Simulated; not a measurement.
# Ca2H2Ga2, a composed functional: a self-consistent calculation at fixed positions

Program: an electronic-structure code (development build), plane waves with its own PAW datasets. The cell is a known structure type with other elements put in, then strained and with its atoms displaced. It was generated, and needn't be a real material.

## Input

Lengths are in Å, energies in eV and positions fractional. Keys for the starting density, mixing and convergence are left out.

```yaml
crystal:
  lattice:
    - [3.623941, 0.041505, -0.034565]
    - [0.041505, 3.594622, 0.055759]
    - [-0.061581, 0.099342, 6.392342]
  atoms:
    - { symbol: Ca, position: [0.053246, 0.48188, 0.179173] }
    - { symbol: Ca, position: [0.541815, 0.927096, 0.886236] }
    - { symbol: H, position: [0.005898, 0.969643, 0.00301] }
    - { symbol: H, position: [0.507495, 0.501615, 0.958344] }
    - { symbol: Ga, position: [0.962331, 0.461512, 0.693184] }
    - { symbol: Ga, position: [0.470452, 0.98085, 0.291397] }
kpoints:
  mp_grid: { grid: [5, 5, 3], shift: [0.0, 0.0, 0.0] }
magnetization:
  spin_polarized: false
scf:
  occupations: { method: fermi_dirac }
  lower_state_search: "off"
hamiltonian:
  pseudopotentials: { kind: paw }
  xc: { exchange: { rpbe: 0.36, b88: 0.64 }, correlation: pbe }
basis:
  ecutwfc: 420
```

## Result

- Free energy: -11253.5436 eV per cell, -1875.5906 eV per atom (its zero depends on the PAW datasets)
- Energy extrapolated to zero smearing: -11253.5005 eV per cell
- Valence electrons: 48
- k-points at the start of the run: 38
- Spin: not polarised

Electrons near each atom are the smooth valence density's integral over a sphere (radii in Å: Ca 1.40, H 0.66, Ga 1.40). The spheres may overlap, only waves up to 11 Å⁻¹ are summed, and the values aren't ionic charges.

| Atom | Electrons |
|---|---|
| Ca 1 | 8.98 |
| Ca 2 | 9.23 |
| H 3 | 0.74 |
| H 4 | 0.78 |
| Ga 5 | 11.86 |
| Ga 6 | 12.12 |

Long-wave Fourier components of the smooth valence density, as its integral over the cell times exp(-iG·r), in electrons:

| h k l | d, Å | Re | Im |
|---|---|---|---|
| 0 0 1 | 6.389 | 4.85 | -2.25 |
| 1 0 0 | 3.623 | -0.32 | 0.05 |
| 0 1 0 | 3.593 | -0.38 | 1.13 |
| 0 0 2 | 3.195 | -16.6 | 0.16 |
| 1 0 -1 | 3.178 | 3.81 | -8.34 |
| 0 1 1 | 3.174 | 3.12 | -6.53 |
| 1 0 1 | 3.125 | -9.18 | 8.36 |
| 0 1 -1 | 3.090 | 1.38 | 11.1 |
| 1 1 0 | 2.581 | -23.4 | -6.12 |
| 1 -1 0 | 2.522 | -22.8 | 4.47 |
| 0 1 2 | 2.425 | -1.58 | 17.6 |
| 1 0 -2 | 2.420 | -1.94 | 18.0 |
| 1 1 1 | 2.401 | 2.77 | 3.61 |
| 1 1 -1 | 2.386 | -2.31 | -0.19 |

This state isn't known to be the ground state.
